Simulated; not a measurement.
# Se4Cm2, PBE: a self-consistent calculation at fixed positions

Program: an electronic-structure code (development build), plane waves with its own PAW datasets. The cell is strained, with displaced atoms. It was generated, and needn't be a real material.

## Input

Lengths are in Å, energies in eV and positions fractional. Keys for the starting density, mixing and convergence are left out.

```yaml
crystal:
  lattice:
    - [4.084724, 0.046024, 0.098592]
    - [0.046024, 4.018501, -0.050018]
    - [0.201445, -0.102198, 8.500827]
  atoms:
    - { symbol: Se, position: [0.0798, 0.853401, 0.015888] }
    - { symbol: Se, position: [0.466622, 0.609863, 0.058117] }
    - { symbol: Se, position: [0.607023, 0.03753, 0.604912] }
    - { symbol: Se, position: [0.99171, 0.558114, 0.35369] }
    - { symbol: Cm, position: [0.546684, 0.030682, 0.278799], spin: 7.0 }
    - { symbol: Cm, position: [0.987969, 0.479312, 0.748837], spin: 7.0 }
kpoints:
  mp_grid: { grid: [5, 5, 2], shift: [0.0, 0.5, 0.0] }
magnetization:
  spin_polarized: true
scf:
  occupations: { method: fermi_dirac, width: 0.09 }
hamiltonian:
  pseudopotentials: { kind: paw }
  xc: pbe
basis:
  ecutwfc: 420
```

## Result

- Free energy: -54268.0333 eV per cell, -9044.6722 eV per atom (its zero depends on the PAW datasets)
- Energy extrapolated to zero smearing: -54267.9886 eV per cell
- Valence electrons: 100
- k-points at the start of the run: 26
- Spin: collinear
- Total spin moment of the cell: about 13.6 μB

Electrons near each atom are the smooth valence density's integral over a sphere (radii in Å: Se 1.40, Cm 1.40). The spheres may overlap, only waves up to 11 Å⁻¹ are summed, and the values aren't ionic charges. The spin moments are the program's own, from other spheres that don't overlap.

| Atom | Electrons | Spin moment, μB |
|---|---|---|
| Se 1 | 15.92 | -0.01 |
| Se 2 | 16.00 | -0.01 |
| Se 3 | 15.14 | -0.03 |
| Se 4 | 15.18 | -0.01 |
| Cm 5 | 15.59 | 6.29 |
| Cm 6 | 15.39 | 6.41 |

Long-wave Fourier components of the smooth valence density, as its integral over the cell times exp(-iG·r), in electrons:

| h k l | d, Å | Re | Im |
|---|---|---|---|
| 0 0 1 | 8.491 | 4.86 | -9.45 |
| 0 0 2 | 4.246 | -2.37 | -6.97 |
| 1 0 0 | 4.080 | 1.93 | 4.42 |
| 0 1 0 | 4.017 | -1.69 | 15.9 |
| 1 0 1 | 3.749 | -1.72 | -5.42 |
| 0 1 -1 | 3.667 | -14.1 | 20.3 |
| 1 0 -1 | 3.611 | 4.76 | -24.7 |
| 0 1 1 | 3.596 | 2.48 | 13.6 |
| 1 0 2 | 3.015 | -2.00 | 12.1 |
| 0 1 -2 | 2.955 | 5.50 | 27.1 |
| 1 1 0 | 2.897 | -14.9 | 13.5 |
| 0 1 2 | 2.882 | 6.68 | 2.38 |
| 1 0 -2 | 2.874 | -6.92 | -28.5 |
| 0 0 3 | 2.830 | 33.5 | -7.91 |

This state isn't known to be the ground state. An open f shell has many self-consistent states, and a run often ends in a higher one.
